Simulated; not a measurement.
# Ni2F4, PBE +U: a self-consistent calculation at fixed positions

Program: an electronic-structure code (development build), plane waves with its own PAW datasets. The cell is a known structure type with other elements put in, at an estimated volume. It was generated, and needn't be a real material.

## Input

Lengths are in Å, energies in eV and positions fractional. Keys for the starting density, mixing and convergence are left out.

```yaml
crystal:
  lattice:
    - [4.69219089, 0.0, 0.0]
    - [0.0, 4.69219089, 0.0]
    - [0.0, 0.0, 3.08441955]
  atoms:
    - { symbol: Ni, position: [0.0, 0.0, 0.0], spin: 2.0 }
    - { symbol: Ni, position: [0.5, 0.5, 0.5], spin: 2.0 }
    - { symbol: F, position: [0.304, 0.304, 0.0] }
    - { symbol: F, position: [0.696, 0.696, 0.0] }
    - { symbol: F, position: [0.804, 0.196, 0.5] }
    - { symbol: F, position: [0.196, 0.804, 0.5] }
kpoints:
  mp_grid: { grid: [4, 4, 6], shift: [0.0, 0.0, 0.5] }
magnetization:
  spin_polarized: true
scf:
  occupations: { method: fermi_dirac, width: 0.09 }
  lower_state_search: full
hamiltonian:
  pseudopotentials: { kind: paw }
  xc: pbe
  hubbard:
    projectors: all-electron-ortho-atomic
    sites: [{ species: Ni, l: d, u_eff: 6.84 }]
basis:
  ecutwfc: 420
```

## Result

- Free energy: -14910.4512 eV per cell, -2485.0752 eV per atom (its zero depends on the PAW datasets)
- Energy extrapolated to zero smearing: -14910.4512 eV per cell
- Valence electrons: 64
- k-points at the start of the run: 48 (the crystal's symmetry wasn't imposed)
- Spin: collinear
- Total spin moment of the cell: about 0.0 μB

Electrons near each atom are the smooth valence density's integral over a sphere (radii in Å: Ni 1.38, F 0.96). The spheres may overlap, only waves up to 11 Å⁻¹ are summed, and the values aren't ionic charges. The spin moments are the program's own, from other spheres that don't overlap.

| Atom | Electrons | Spin moment, μB |
|---|---|---|
| Ni 1 | 17.55 | -1.76 |
| Ni 2 | 17.55 | 1.76 |
| F 3 | 6.75 | 0.02 |
| F 4 | 6.75 | 0.02 |
| F 5 | 6.75 | -0.02 |
| F 6 | 6.75 | -0.02 |

Long-wave Fourier components of the smooth valence density, as its integral over the cell times exp(-iG·r), in electrons:

| h k l | d, Å | Re | Im |
|---|---|---|---|
| 1 1 0 | 3.318 | 30.4 | 0.00 |
| 1 -1 0 | 3.318 | 30.4 | 0.00 |
| 0 1 1 | 2.577 | 18.2 | 0.00 |
| 0 1 -1 | 2.577 | 18.2 | 0.00 |
| 1 0 1 | 2.577 | 18.2 | 0.00 |
| 1 0 -1 | 2.577 | 18.2 | 0.00 |
| 0 2 0 | 2.346 | 9.07 | 0.00 |
| 2 0 0 | 2.346 | 9.07 | 0.00 |
| 1 1 1 | 2.259 | -16.0 | 0.00 |
| 1 1 -1 | 2.259 | -16.0 | 0.00 |
| 1 -1 1 | 2.259 | 16.0 | 0.00 |
| 1 -1 -1 | 2.259 | 16.0 | 0.00 |
| 1 2 0 | 2.098 | 9.94 | 0.00 |
| 1 -2 0 | 2.098 | -9.94 | 0.00 |

This state isn't known to be the ground state.
